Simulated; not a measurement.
# Fe4Sb3S5, a composed functional: a self-consistent calculation at fixed positions

Program: an electronic-structure code (development build), plane waves with its own PAW datasets. The cell is a crystal's, with a point defect. It was generated, and needn't be a real material.

## Input

Lengths are in Å, energies in eV and positions fractional. Keys for the starting density, mixing and convergence are left out.

```yaml
crystal:
  lattice:
    - [6.035143, -0.084045, 0.033803]
    - [-0.082789, 5.893972, -0.054069]
    - [2.304807, -0.082506, 5.587058]
  atoms:
    - { symbol: Fe, position: [0.692429, 0.018423, 0.317665] }
    - { symbol: Fe, position: [0.293951, 0.522495, 0.20868] }
    - { symbol: Fe, position: [0.296039, 0.964812, 0.695373] }
    - { symbol: Fe, position: [0.695884, 0.476512, 0.806358] }
    - { symbol: Sb, position: [0.149389, 0.137116, 0.130366] }
    - { symbol: S, position: [0.840313, 0.625763, 0.398502] }
    - { symbol: Sb, position: [0.850775, 0.867928, 0.854736] }
    - { symbol: Sb, position: [0.166629, 0.391471, 0.620836] }
    - { symbol: S, position: [0.645076, 0.124059, 0.671744] }
    - { symbol: S, position: [0.347295, 0.649469, 0.847462] }
    - { symbol: S, position: [0.381143, 0.829298, 0.324763] }
    - { symbol: S, position: [0.628742, 0.368216, 0.173185] }
kpoints:
  mp_grid: { grid: [3, 3, 3], shift: [0.0, 0.0, 0.5] }
magnetization:
  spin_polarized: false
scf:
  occupations: { method: fermi_dirac }
  lower_state_search: "off"
hamiltonian:
  pseudopotentials: { kind: paw }
  xc:
    exchange: { pbe: { weight: 1.0, kappa: 0.495, mu: 0.1186 } }
    correlation: pbe
total_charge: 2
basis:
  ecutwfc: 420
```

## Result

- Free energy: -41362.9266 eV per cell, -3446.9105 eV per atom (its zero depends on the PAW datasets)
- Energy extrapolated to zero smearing: -41362.8069 eV per cell
- Valence electrons: 137
- k-points at the start of the run: 14
- Spin: not polarised

Electrons near each atom are the smooth valence density's integral over a sphere (radii in Å: Fe 1.40, Sb 1.40, S 1.32). The spheres may overlap, only waves up to 11 Å⁻¹ are summed, and the values aren't ionic charges.

| Atom | Electrons |
|---|---|
| Fe 1 | 16.11 |
| Fe 2 | 16.48 |
| Fe 3 | 16.21 |
| Fe 4 | 16.07 |
| Sb 5 | 12.97 |
| S 6 | 4.98 |
| Sb 7 | 13.05 |
| Sb 8 | 13.03 |
| S 9 | 5.50 |
| S 10 | 5.45 |
| S 11 | 5.57 |
| S 12 | 5.30 |

Long-wave Fourier components of the smooth valence density, as its integral over the cell times exp(-iG·r), in electrons:

| h k l | d, Å | Re | Im |
|---|---|---|---|
| 0 1 0 | 5.891 | 3.13 | -2.27 |
| 0 0 1 | 5.573 | 1.79 | 6.26 |
| 1 0 0 | 5.565 | -6.49 | -7.43 |
| 1 0 1 | 5.027 | -2.57 | 7.57 |
| 0 1 -1 | 4.086 | 1.69 | 3.62 |
| 1 -1 0 | 4.084 | 7.29 | 9.21 |
| 0 1 1 | 4.013 | -10.7 | -0.05 |
| 1 1 0 | 4.008 | -2.15 | 3.38 |
| 1 -1 1 | 3.888 | 49.5 | -6.59 |
| 1 1 1 | 3.763 | 35.6 | -7.08 |
| 1 0 -1 | 3.345 | 8.45 | -0.45 |
| 1 0 2 | 2.998 | -31.3 | -3.95 |
| 2 0 1 | 2.994 | -4.68 | -0.60 |
| 0 2 0 | 2.946 | 40.3 | 8.23 |

This state isn't known to be the ground state.
